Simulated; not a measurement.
# Zn3Sb2, PBE: a self-consistent calculation at fixed positions

Program: an electronic-structure code (development build), plane waves with its own PAW datasets. The cell is a known structure type with other elements put in, then strained and with its atoms displaced. It was generated, and needn't be a real material.

## Input

Lengths are in Å, energies in eV and positions fractional. Keys for the starting density, mixing and convergence are left out.

```yaml
crystal:
  lattice:
    - [2.25213, 3.917296, 0.001789]
    - [-2.251603, 3.916992, -0.012559]
    - [0.022682, -0.009829, 7.123829]
  atoms:
    - { symbol: Zn, position: [0.024379, 0.007216, 0.99947] }
    - { symbol: Sb, position: [0.319142, 0.335146, 0.244736] }
    - { symbol: Sb, position: [0.679571, 0.687173, 0.769917] }
    - { symbol: Zn, position: [0.307458, 0.356781, 0.629172] }
    - { symbol: Zn, position: [0.640236, 0.665472, 0.361222] }
kpoints:
  mp_grid: { grid: [5, 5, 3], shift: [0.0, 0.5, 0.0] }
magnetization:
  spin_polarized: false
scf:
  occupations: { method: fermi_dirac }
  lower_state_search: "off"
hamiltonian:
  pseudopotentials: { kind: paw }
  xc: pbe
basis:
  ecutwfc: 420
```

## Result

- Free energy: -22925.5707 eV per cell, -4585.1141 eV per atom (its zero depends on the PAW datasets)
- Energy extrapolated to zero smearing: -22925.5427 eV per cell
- Valence electrons: 66
- k-points at the start of the run: 38
- Spin: not polarised

Electrons near each atom are the smooth valence density's integral over a sphere (radii in Å: Zn 1.40, Sb 1.40). The spheres may overlap, only waves up to 11 Å⁻¹ are summed, and the values aren't ionic charges.

| Atom | Electrons |
|---|---|
| Zn 1 | 10.89 |
| Sb 2 | 13.13 |
| Sb 3 | 13.09 |
| Zn 4 | 11.13 |
| Zn 5 | 11.12 |

Long-wave Fourier components of the smooth valence density, as its integral over the cell times exp(-iG·r), in electrons:

| h k l | d, Å | Re | Im |
|---|---|---|---|
| 0 0 1 | 7.124 | -1.57 | -0.50 |
| 1 1 0 | 3.917 | -12.1 | -1.76 |
| 1 0 0 | 3.905 | -9.11 | -3.04 |
| 0 1 0 | 3.904 | -10.8 | 0.99 |
| 0 0 2 | 3.562 | -12.8 | 1.78 |
| 1 1 -1 | 3.436 | 9.68 | -0.38 |
| 0 1 -1 | 3.434 | 21.5 | -0.42 |
| 1 0 1 | 3.430 | 7.76 | 2.84 |
| 1 1 1 | 3.429 | 16.2 | -4.22 |
| 1 0 -1 | 3.418 | 20.3 | -1.30 |
| 0 1 1 | 3.414 | 8.71 | 1.03 |
| 0 1 -2 | 2.640 | 30.6 | -1.99 |
| 1 1 -2 | 2.639 | 2.14 | -1.85 |
| 1 0 2 | 2.637 | -0.13 | -4.33 |

This state isn't known to be the ground state.
